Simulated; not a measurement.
# Pd2Br4, PBE: a self-consistent calculation at fixed positions

Program: an electronic-structure code (development build), plane waves with its own PAW datasets. The cell is a known structure type with other elements put in, at an estimated volume. It was generated, and needn't be a real material.

## Input

Lengths are in Å, energies in eV and positions fractional. Keys for the starting density, mixing and convergence are left out.

```yaml
crystal:
  lattice:
    - [4.017838, 0.0, 0.0]
    - [0.0, 3.522199, 0.0]
    - [0.0, 0.0, 11.600056]
  atoms:
    - { symbol: Pd, position: [0.0, 0.5, 0.0] }
    - { symbol: Pd, position: [0.5, 0.0, 0.5] }
    - { symbol: Br, position: [0.173, 0.0, 0.132] }
    - { symbol: Br, position: [0.327, 0.5, 0.632] }
    - { symbol: Br, position: [0.673, 0.5, 0.368] }
    - { symbol: Br, position: [0.827, 0.0, 0.868] }
kpoints:
  mp_grid: { grid: [5, 5, 2], shift: [0.5, 0.0, 0.5] }
magnetization:
  spin_polarized: false
scf:
  occupations: { method: fermi_dirac, width: 0.0351 }
  lower_state_search: "off"
hamiltonian:
  pseudopotentials: { kind: paw }
  xc: pbe
basis:
  ecutwfc: 420
```

## Result

- Free energy: -25080.2363 eV per cell, -4180.0394 eV per atom (its zero depends on the PAW datasets)
- Energy extrapolated to zero smearing: -25080.2363 eV per cell
- Valence electrons: 64
- k-points at the start of the run: 9
- Spin: not polarised

Electrons near each atom are the smooth valence density's integral over a sphere (radii in Å: Pd 1.40, Br 1.40). The spheres may overlap, only waves up to 11 Å⁻¹ are summed, and the values aren't ionic charges.

| Atom | Electrons |
|---|---|
| Pd 1 | 17.36 |
| Pd 2 | 17.36 |
| Br 3 | 6.13 |
| Br 4 | 6.13 |
| Br 5 | 6.13 |
| Br 6 | 6.13 |

Long-wave Fourier components of the smooth valence density, as the integral over the cell of the density times exp(-iG·r), in electrons:

| h k l | d, Å | Re | Im |
|---|---|---|---|
| 0 0 2 | 5.800 | 29.7 | 0.00 |
| 1 0 1 | 3.797 | 31.8 | 0.00 |
| 1 0 -1 | 3.797 | 31.8 | 0.00 |
| 0 1 1 | 3.370 | -16.0 | 0.00 |
| 0 1 -1 | 3.370 | -16.0 | 0.00 |
| 1 0 2 | 3.303 | -11.4 | 0.00 |
| 1 0 -2 | 3.303 | 11.4 | 0.00 |
| 0 0 4 | 2.900 | 12.2 | 0.00 |
| 1 0 3 | 2.786 | 18.2 | 0.00 |
| 1 0 -3 | 2.786 | 18.2 | 0.00 |
| 1 1 0 | 2.649 | -16.9 | 0.00 |
| 1 -1 0 | 2.649 | -16.9 | 0.00 |
| 0 1 3 | 2.604 | -27.3 | 0.00 |
| 0 1 -3 | 2.604 | -27.3 | 0.00 |

This state isn't known to be the ground state.
